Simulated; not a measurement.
# VN2Be2, PBE with spin-orbit coupling: a self-consistent calculation at fixed positions

Program: an electronic-structure code (development build), plane waves with its own PAW datasets. The cell is a known structure type with other elements put in, at an estimated volume. It was generated, and needn't be a real material.

## Input

Lengths are in Å, energies in eV and positions fractional. Keys for the starting density, mixing and convergence are left out.

```yaml
crystal:
  lattice:
    - [1.424285, 2.466928, 0.0]
    - [-1.424285, 2.466928, 0.0]
    - [0.0, 0.0, 4.904246]
  atoms:
    - { symbol: V, position: [0.0, 0.0, 0.0], spin: 2, spin_axis: [0.0, 0.0, 1.0] }
    - { symbol: "N", position: [0.33333, 0.33334, 0.2759] }
    - { symbol: "N", position: [0.66667, 0.66666, 0.7241] }
    - { symbol: Be, position: [0.33333, 0.33334, 0.622] }
    - { symbol: Be, position: [0.66667, 0.66666, 0.378] }
kpoints:
  mp_grid: { grid: [7, 7, 4], shift: [0.0, 0.0, 0.0] }
magnetization:
  noncollinear: true
  spin_orbit: true
scf:
  occupations: { method: fermi_dirac }
hamiltonian:
  pseudopotentials: { kind: paw_fr }
  xc: pbe
basis:
  ecutwfc: 420
```

## Result

- Free energy: -3869.7782 eV per cell, -773.9556 eV per atom (its zero depends on the PAW datasets)
- Energy extrapolated to zero smearing: -3869.7417 eV per cell
- Valence electrons: 27
- k-points at the start of the run: 28
- Spin: spinor wavefunctions
- Total spin moment of the cell: about (0.0, 0.0, 0.1) μB

Electrons near each atom are the smooth valence density's integral over a sphere (radii in Å: V 1.40, N 1.02, Be 1.31). The spheres may overlap, only waves up to 11 Å⁻¹ are summed, and the values aren't ionic charges. The spin moments are the program's own, under a smooth weight round each atom that overlaps its neighbours', so an atom can show some of a neighbour's spin and they needn't add up to the total.

| Atom | Electrons | Spin moment (x, y, z), μB |
|---|---|---|
| V 1 | 12.99 | 0.00, 0.00, 0.07 |
| N 2 | 5.26 | 0.00, 0.00, 0.01 |
| N 3 | 5.26 | 0.00, 0.00, 0.01 |
| Be 4 | 4.28 | 0.00, 0.00, 0.00 |
| Be 5 | 4.28 | 0.00, 0.00, 0.00 |

Long-wave Fourier components of the smooth valence density, as its integral over the cell times exp(-iG·r), in electrons:

| h k l | d, Å | Re | Im |
|---|---|---|---|
| 0 0 1 | 4.904 | 7.55 | 0.00 |
| 0 1 0 | 2.467 | 3.90 | 0.00 |
| 1 0 0 | 2.467 | 3.90 | 0.00 |
| 1 1 0 | 2.467 | 3.90 | 0.00 |
| 0 0 2 | 2.452 | 1.75 | 0.00 |
| 0 1 1 | 2.204 | 3.01 | 0.00 |
| 0 1 -1 | 2.204 | 11.0 | 0.00 |
| 1 0 1 | 2.204 | 3.01 | 0.00 |
| 1 0 -1 | 2.204 | 11.0 | 0.00 |
| 1 1 1 | 2.204 | 11.0 | 0.00 |
| 1 1 -1 | 2.204 | 3.01 | 0.00 |
| 0 1 2 | 1.739 | 7.19 | 0.00 |
| 0 1 -2 | 1.739 | 5.26 | 0.00 |
| 1 0 2 | 1.739 | 7.19 | 0.00 |

This state isn't known to be the ground state.
